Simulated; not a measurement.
# Ho2Ga6, PBE: a self-consistent calculation at fixed positions

Program: an electronic-structure code (development build), plane waves with its own PAW datasets. The cell matches entry 1523404 of the Crystallography Open Database, at 1.045 times its volume per atom.

## Input

Lengths are in Å, energies in eV and positions fractional. Keys for the starting density, mixing and convergence are left out.

```yaml
crystal:
  lattice:
    - [8.59470909, 0.0, 0.0]
    - [0.0, 4.29735455, 0.0]
    - [0.0, 0.0, 4.29735455]
  atoms:
    - { symbol: Ho, position: [0.0, 0.0, 0.0], spin: 4.0 }
    - { symbol: Ho, position: [0.5, 0.0, 0.0], spin: -4.0 }
    - { symbol: Ga, position: [0.0, 0.5, 0.5] }
    - { symbol: Ga, position: [0.5, 0.5, 0.5] }
    - { symbol: Ga, position: [0.25, 0.0, 0.5] }
    - { symbol: Ga, position: [0.75, 0.0, 0.5] }
    - { symbol: Ga, position: [0.25, 0.5, 0.0] }
    - { symbol: Ga, position: [0.75, 0.5, 0.0] }
kpoints:
  mp_grid: { grid: [2, 4, 4], shift: [0.0, 0.5, 0.5] }
magnetization:
  spin_polarized: true
scf:
  occupations: { method: fermi_dirac }
hamiltonian:
  pseudopotentials: { kind: paw }
  xc: pbe
basis:
  ecutwfc: 420
```

## Result

- Free energy: -45340.6816 eV per cell, -5667.5852 eV per atom (its zero depends on the PAW datasets)
- Energy extrapolated to zero smearing: -45340.5240 eV per cell
- Valence electrons: 120
- k-points at the start of the run: 16 (the crystal's symmetry wasn't imposed)
- Spin: collinear
- Total spin moment of the cell: about 0.0 μB

Electrons near each atom are the smooth valence density's integral over a sphere (radii in Å: Ho 1.40, Ga 1.40). The spheres may overlap, only waves up to 11 Å⁻¹ are summed, and the values aren't ionic charges. The spin moments are the program's own, from other spheres that don't overlap.

| Atom | Electrons | Spin moment, μB |
|---|---|---|
| Ho 1 | 19.02 | 3.59 |
| Ho 2 | 19.02 | -3.59 |
| Ga 3 | 11.97 | -0.01 |
| Ga 4 | 11.97 | 0.01 |
| Ga 5 | 11.96 | 0.00 |
| Ga 6 | 11.96 | 0.00 |
| Ga 7 | 11.96 | 0.00 |
| Ga 8 | 11.96 | 0.00 |

Long-wave Fourier components of the smooth valence density, as its integral over the cell times exp(-iG·r), in electrons:

| h k l | d, Å | Re | Im |
|---|---|---|---|
| 0 0 1 | 4.297 | 11.7 | 0.00 |
| 0 1 0 | 4.297 | 11.7 | 0.00 |
| 2 0 0 | 4.297 | 11.7 | 0.00 |
| 0 1 1 | 3.039 | 8.84 | 0.00 |
| 0 1 -1 | 3.039 | 8.85 | 0.00 |
| 2 0 1 | 3.039 | 8.87 | 0.00 |
| 2 0 -1 | 3.039 | 8.88 | 0.00 |
| 2 1 0 | 3.039 | 8.88 | 0.00 |
| 2 -1 0 | 3.039 | 8.87 | 0.00 |
| 2 1 1 | 2.481 | 71.6 | 0.00 |
| 2 1 -1 | 2.481 | 71.6 | 0.00 |
| 2 -1 1 | 2.481 | 71.6 | 0.00 |
| 2 -1 -1 | 2.481 | 71.6 | 0.00 |
| 0 0 2 | 2.149 | 64.0 | 0.00 |

This state isn't known to be the ground state. An open f shell has many self-consistent states, and a run often ends in a higher one.
